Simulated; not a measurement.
# HgNi3F, a composed functional: a self-consistent calculation at fixed positions

Program: an electronic-structure code (development build), plane waves with its own PAW datasets. The cell is a known structure type with other elements put in, at an estimated volume. It was generated, and needn't be a real material.

## Input

Lengths are in Å, energies in eV and positions fractional. Keys for the starting density, mixing and convergence are left out.

```yaml
crystal:
  lattice:
    - [3.97684998, 0.0, 0.0]
    - [0.0, 3.97684998, 0.0]
    - [0.0, 0.0, 3.97684998]
  atoms:
    - { symbol: Hg, position: [0.0, 0.0, 0.0] }
    - { symbol: Ni, position: [0.0, 0.5, 0.5], spin: 2.0 }
    - { symbol: Ni, position: [0.5, 0.0, 0.5], spin: 2.0 }
    - { symbol: Ni, position: [0.5, 0.5, 0.0], spin: 2.0 }
    - { symbol: F, position: [0.5, 0.5, 0.5] }
kpoints:
  mp_grid: { grid: [5, 5, 5], shift: [0, 0, 0] }
magnetization:
  spin_polarized: true
scf:
  occupations: { method: fermi_dirac }
hamiltonian:
  pseudopotentials: { kind: paw }
  xc: { exchange: pbe, correlation: pbe, exx: { coeff: 0.143 } }
basis:
  ecutwfc: 420
```

## Result

- Free energy: -32134.8235 eV per cell, -6426.9647 eV per atom (its zero depends on the PAW datasets)
- Energy extrapolated to zero smearing: -32134.8099 eV per cell
- Valence electrons: 81
- k-points at the start of the run: 10
- Spin: collinear
- Total spin moment of the cell: about 3.1 μB

Electrons near each atom are the smooth valence density's integral over a sphere (radii in Å: Hg 1.40, Ni 1.38, F 0.96). The spheres may overlap, only waves up to 11 Å⁻¹ are summed, and the values aren't ionic charges. The spin moments are the program's own, from other spheres that don't overlap.

| Atom | Electrons | Spin moment, μB |
|---|---|---|
| Hg 1 | 18.72 | 0.03 |
| Ni 2 | 17.56 | 0.96 |
| Ni 3 | 17.56 | 0.96 |
| Ni 4 | 17.56 | 0.96 |
| F 5 | 6.89 | 0.15 |

Long-wave Fourier components of the smooth valence density, as its integral over the cell times exp(-iG·r), in electrons:

| h k l | d, Å | Re | Im |
|---|---|---|---|
| 0 0 1 | 3.977 | -5.91 | 0.00 |
| 0 1 0 | 3.977 | -5.91 | 0.00 |
| 1 0 0 | 3.977 | -5.91 | 0.00 |
| 0 1 1 | 2.812 | 3.62 | 0.00 |
| 0 1 -1 | 2.812 | 3.62 | 0.00 |
| 1 0 1 | 2.812 | 3.62 | 0.00 |
| 1 0 -1 | 2.812 | 3.62 | 0.00 |
| 1 1 0 | 2.812 | 3.62 | 0.00 |
| 1 -1 0 | 2.812 | 3.62 | 0.00 |
| 1 1 1 | 2.296 | 39.9 | 0.00 |
| 1 1 -1 | 2.296 | 39.9 | 0.00 |
| 1 -1 1 | 2.296 | 39.9 | 0.00 |
| 1 -1 -1 | 2.296 | 39.9 | 0.00 |
| 0 0 2 | 1.988 | 43.1 | 0.00 |

This state isn't known to be the ground state.
